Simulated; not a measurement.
# Li2Dy2O4, PBE: a self-consistent calculation at fixed positions

Program: an electronic-structure code (development build), plane waves with its own PAW datasets. The cell is a known structure type with other elements put in, at an estimated volume. It was generated, and needn't be a real material.

## Input

Lengths are in Å, energies in eV and positions fractional. Keys for the starting density, mixing and convergence are left out.

```yaml
crystal:
  lattice:
    - [0.0, 4.42435337, 0.0]
    - [4.42435337, 0.0, 0.0]
    - [2.21217718, 2.21217718, -5.10502327]
  atoms:
    - { symbol: Li, position: [0.5, 0.5, 0.0] }
    - { symbol: Li, position: [0.25, 0.75, 0.5] }
    - { symbol: Dy, position: [0.0, 0.0, 0.0] }
    - { symbol: Dy, position: [0.75, 0.25, 0.5] }
    - { symbol: O, position: [0.2234, 0.2234, 0.5532] }
    - { symbol: O, position: [0.9734, 0.4734, 0.0532] }
    - { symbol: O, position: [0.5266, 0.0266, 0.9468] }
    - { symbol: O, position: [0.7766, 0.7766, 0.4468] }
kpoints:
  mp_grid: { grid: [5, 5, 4], shift: [0.0, 0.0, 0.0] }
magnetization:
  spin_polarized: true
scf:
  occupations: { method: cold, width: 0.0896 }
hamiltonian:
  pseudopotentials: { kind: paw }
  xc: pbe
basis:
  ecutwfc: 420
```

## Result

- Free energy: -23902.0521 eV per cell, -2987.7565 eV per atom (its zero depends on the PAW datasets)
- Energy extrapolated to zero smearing: -23902.0521 eV per cell
- Valence electrons: 70
- k-points at the start of the run: 51 (the crystal's symmetry wasn't imposed)
- Spin: collinear
- Total spin moment of the cell: about 0.0 μB

Electrons near each atom are the smooth valence density's integral over a sphere (radii in Å: Li 1.40, Dy 1.40, O 0.95). The spheres may overlap, only waves up to 11 Å⁻¹ are summed, and the values aren't ionic charges. The spin moments are the program's own, from other spheres that don't overlap.

| Atom | Electrons | Spin moment, μB |
|---|---|---|
| Li 1 | 2.81 | 0.00 |
| Li 2 | 2.81 | 0.00 |
| Dy 3 | 18.11 | 4.82 |
| Dy 4 | 18.11 | -4.82 |
| O 5 | 5.71 | -0.02 |
| O 6 | 5.71 | 0.02 |
| O 7 | 5.71 | 0.02 |
| O 8 | 5.71 | -0.02 |

Long-wave Fourier components of the smooth valence density, as the integral over the cell of the density times exp(-iG·r), in electrons:

| h k l | d, Å | Re | Im |
|---|---|---|---|
| 0 1 1 | 4.060 | 14.6 | 14.6 |
| 1 0 1 | 4.060 | 14.6 | -14.6 |
| 0 1 0 | 4.060 | 14.6 | -14.6 |
| 1 0 0 | 4.060 | 14.6 | 14.6 |
| 0 1 2 | 2.698 | 5.78 | -5.78 |
| 1 0 2 | 2.698 | 5.78 | 5.78 |
| 0 1 -1 | 2.698 | 5.77 | 5.77 |
| 1 0 -1 | 2.698 | 5.77 | -5.77 |
| 1 1 2 | 2.667 | 10.7 | 0.00 |
| 1 -1 1 | 2.667 | 10.7 | 0.00 |
| 1 -1 -1 | 2.667 | 10.7 | 0.00 |
| 1 1 0 | 2.667 | 10.6 | 0.00 |
| 0 0 2 | 2.553 | 38.3 | 0.00 |
| 0 2 1 | 2.212 | 36.3 | 0.00 |

This state isn't known to be the ground state. An open f shell has many self-consistent states, and a run often ends in a higher one.
